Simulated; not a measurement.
# AsBO4, PBE with spin-orbit coupling: a self-consistent calculation at fixed positions

Program: an electronic-structure code (development build), plane waves with its own PAW datasets. The cell matches entry 1010300 of the Crystallography Open Database, at 1.040 times its volume per atom.

## Input

Lengths are in Å, energies in eV and positions fractional. Keys for the starting density, mixing and convergence are left out.

```yaml
crystal:
  lattice:
    - [0.0, 4.516522, 0.0]
    - [4.516522, 0.0, 0.0]
    - [2.258261, 2.258261, -3.442607]
  atoms:
    - { symbol: As, position: [0.0, 0.0, 0.0] }
    - { symbol: B, position: [0.75, 0.25, 0.5] }
    - { symbol: O, position: [0.4, 0.3, 0.72] }
    - { symbol: O, position: [0.7, 0.12, 0.28] }
    - { symbol: O, position: [0.88, 0.98, 0.72] }
    - { symbol: O, position: [0.02, 0.6, 0.28] }
kpoints:
  mp_grid: { grid: [5, 5, 5], shift: [0.0, 0.0, 0.0] }
magnetization:
  noncollinear: true
  spin_orbit: true
scf:
  occupations: { method: cold, width: 0.0924 }
hamiltonian:
  pseudopotentials: { kind: paw_fr }
  xc: pbe
basis:
  ecutwfc: 420
```

## Result

- Free energy: -7281.8513 eV per cell, -1213.6419 eV per atom (its zero depends on the PAW datasets)
- Energy extrapolated to zero smearing: -7281.8513 eV per cell
- Valence electrons: 42
- k-points at the start of the run: 21
- Spin: spinor wavefunctions, with every site's spin moment under 0.01 μB

Electrons near each atom are the smooth valence density's integral over a sphere (radii in Å: As 1.40, B 1.15, O 0.95). The spheres may overlap, only waves up to 11 Å⁻¹ are summed, and the values aren't ionic charges.

| Atom | Electrons |
|---|---|
| As 1 | 16.83 |
| B 2 | 4.54 |
| O 3 | 5.90 |
| O 4 | 5.90 |
| O 5 | 5.90 |
| O 6 | 5.90 |

Long-wave Fourier components of the smooth valence density, as its integral over the cell times exp(-iG·r), in electrons:

| h k l | d, Å | Re | Im |
|---|---|---|---|
| 0 1 0 | 3.776 | 14.0 | -6.11 |
| 0 1 1 | 3.776 | 14.0 | 6.11 |
| 1 0 0 | 3.776 | 14.0 | 6.11 |
| 1 0 1 | 3.776 | 14.0 | -6.11 |
| 0 0 1 | 3.443 | 5.58 | 0.00 |
| 1 1 1 | 3.194 | 8.30 | 0.00 |
| 1 -1 0 | 3.194 | 8.30 | 0.00 |
| 1 1 0 | 2.341 | 9.01 | 12.2 |
| 1 1 2 | 2.341 | 9.01 | -12.2 |
| 1 -1 1 | 2.341 | 9.01 | 12.2 |
| 1 -1 -1 | 2.341 | 9.01 | -12.2 |
| 0 2 1 | 2.258 | -1.31 | 0.00 |
| 2 0 1 | 2.258 | -1.31 | 0.00 |
| 0 1 2 | 2.046 | 4.70 | 1.42 |

This state isn't known to be the ground state.
